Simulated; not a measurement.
# PtY, PBE +U with spin-orbit coupling: a self-consistent calculation at fixed positions

Program: an electronic-structure code (development build), plane waves with its own PAW datasets. The cell is a known structure type with other elements put in, at an estimated volume. It was generated, and needn't be a real material.

## Input

Lengths are in Å, energies in eV and positions fractional. Keys for the starting density, mixing and convergence are left out.

```yaml
crystal:
  lattice:
    - [3.532477, 0.0, 0.0]
    - [0.0, 3.532477, 0.0]
    - [0.0, 0.0, 3.532477]
  atoms:
    - { symbol: Pt, position: [0.0, 0.0, 0.0] }
    - { symbol: "Y", position: [0.5, 0.5, 0.5] }
kpoints:
  mp_grid: { grid: [5, 5, 5], shift: [0.5, 0.5, 0.5] }
magnetization:
  noncollinear: true
  spin_orbit: true
scf:
  occupations: { method: fermi_dirac }
hamiltonian:
  pseudopotentials: { kind: paw_fr }
  xc: pbe
  hubbard:
    projectors: all-electron-ortho-atomic
    sites: [{ species: Pt, l: d, u: 2.01, j: 0.4 }]
basis:
  ecutwfc: 420
```

## Result

- Free energy: -16408.7828 eV per cell, -8204.3914 eV per atom (its zero depends on the PAW datasets)
- Energy extrapolated to zero smearing: -16408.7802 eV per cell
- Valence electrons: 29
- k-points at the start of the run: 10
- Spin: spinor wavefunctions, with every site's spin moment under 0.01 μB

Electrons near each atom are the smooth valence density's integral over a sphere (radii in Å: Pt 1.40, Y 1.40). The spheres may overlap, only waves up to 11 Å⁻¹ are summed, and the values aren't ionic charges.

| Atom | Electrons |
|---|---|
| Pt 1 | 16.96 |
| Y 2 | 8.85 |

Eigenvalues of the Hubbard occupation matrices (spin and orbital together):

- Pt 1 5d: 0.88 0.88 0.88 0.88 0.91 0.91 0.94 0.94 0.94 0.94

Long-wave Fourier components of the smooth valence density, as the integral over the cell of the density times exp(-iG·r), in electrons:

| h k l | d, Å | Re | Im |
|---|---|---|---|
| 0 0 1 | 3.533 | 6.30 | 0.00 |
| 0 1 0 | 3.533 | 6.30 | 0.00 |
| 1 0 0 | 3.533 | 6.30 | 0.00 |
| 0 1 1 | 2.498 | 13.0 | 0.00 |
| 0 1 -1 | 2.498 | 13.0 | 0.00 |
| 1 0 1 | 2.498 | 13.0 | 0.00 |
| 1 0 -1 | 2.498 | 13.0 | 0.00 |
| 1 1 0 | 2.498 | 13.0 | 0.00 |
| 1 -1 0 | 2.498 | 13.0 | 0.00 |
| 1 1 1 | 2.039 | 3.49 | 0.00 |
| 1 1 -1 | 2.039 | 3.49 | 0.00 |
| 1 -1 1 | 2.039 | 3.49 | 0.00 |
| 1 -1 -1 | 2.039 | 3.49 | 0.00 |
| 0 0 2 | 1.766 | 7.08 | 0.00 |

This state isn't known to be the ground state.
